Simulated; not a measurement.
# Cd2Tb2F12, a composed functional: a self-consistent calculation at fixed positions

Program: an electronic-structure code (development build), plane waves with its own PAW datasets. The cell is strained, with displaced atoms. It was generated, and needn't be a real material.

## Input

Lengths are in Å, energies in eV and positions fractional. Keys for the starting density, mixing and convergence are left out.

```yaml
crystal:
  lattice:
    - [5.159452, -0.001676, 0.013427]
    - [-0.001676, 5.146416, 0.009811]
    - [0.019915, 0.014552, 7.671485]
  atoms:
    - { symbol: Cd, position: [0.999334, 0.98726, 0.492071] }
    - { symbol: Cd, position: [0.993187, 0.001531, 0.990033] }
    - { symbol: Tb, position: [0.492711, 0.520829, 0.747394] }
    - { symbol: Tb, position: [0.511703, 0.47256, 0.242664] }
    - { symbol: F, position: [0.181891, 0.25503, 0.306905] }
    - { symbol: F, position: [0.758196, 0.20707, 0.834751] }
    - { symbol: F, position: [0.788461, 0.733185, 0.324174] }
    - { symbol: F, position: [0.253442, 0.801071, 0.839484] }
    - { symbol: F, position: [0.805847, 0.698147, 0.67222] }
    - { symbol: F, position: [0.2747, 0.816465, 0.194811] }
    - { symbol: F, position: [0.198694, 0.247213, 0.689801] }
    - { symbol: F, position: [0.739596, 0.188918, 0.176424] }
    - { symbol: F, position: [0.378979, 0.724271, 0.504955] }
    - { symbol: F, position: [0.326953, 0.34784, 0.999519] }
    - { symbol: F, position: [0.617526, 0.322327, 0.504867] }
    - { symbol: F, position: [0.728648, 0.627957, 0.004455] }
kpoints:
  mp_grid: { grid: [4, 4, 3], shift: [0.0, 0.0, 0.0] }
magnetization:
  spin_polarized: false
scf:
  occupations: { method: fermi_dirac, width: 0.0275 }
  lower_state_search: standard
hamiltonian:
  pseudopotentials: { kind: paw }
  xc: { exchange: r2scan, correlation: pbesol }
basis:
  ecutwfc: 500
```

## Result

- Free energy: -46227.2482 eV per cell, -2889.2030 eV per atom (its zero depends on the PAW datasets)
- Valence electrons: 162
- Spin: not polarised

Electrons near each atom are the smooth valence density's integral over a sphere (radii in Å: Cd 1.40, Tb 1.40, F 0.96). The spheres may overlap, only waves up to 11 Å⁻¹ are summed, and the values aren't ionic charges.

| Atom | Electrons |
|---|---|
| Cd 1 | 18.46 |
| Cd 2 | 18.67 |
| Tb 3 | 17.11 |
| Tb 4 | 17.10 |
| F 5 | 6.76 |
| F 6 | 6.77 |
| F 7 | 6.77 |
| F 8 | 6.80 |
| F 9 | 6.80 |
| F 10 | 6.70 |
| F 11 | 6.74 |
| F 12 | 6.80 |
| F 13 | 6.75 |
| F 14 | 6.77 |
| F 15 | 6.77 |
| F 16 | 6.75 |

Long-wave Fourier components of the smooth valence density, as the integral over the cell of the density times exp(-iG·r), in electrons:

| h k l | d, Å | Re | Im |
|---|---|---|---|
| 0 0 1 | 7.671 | 1.78 | -0.49 |
| 1 0 0 | 5.159 | -2.76 | 2.16 |
| 0 1 0 | 5.146 | -2.59 | -0.05 |
| 1 0 1 | 4.292 | 3.16 | 1.99 |
| 0 1 1 | 4.281 | -2.85 | -6.51 |
| 1 0 -1 | 4.271 | -0.66 | -0.64 |
| 0 1 -1 | 4.266 | 3.81 | -2.17 |
| 0 0 2 | 3.836 | -1.88 | 2.44 |
| 1 -1 0 | 3.645 | 59.3 | -5.69 |
| 1 1 0 | 3.642 | 58.2 | -3.61 |
| 1 1 1 | 3.299 | 5.38 | 2.92 |
| 1 -1 1 | 3.293 | -5.85 | 1.34 |
| 1 -1 -1 | 3.291 | 0.15 | 0.89 |
| 1 1 -1 | 3.282 | 0.75 | 1.23 |

This state isn't known to be the ground state. Spin polarisation was switched off, and a magnetic state may lie much lower.
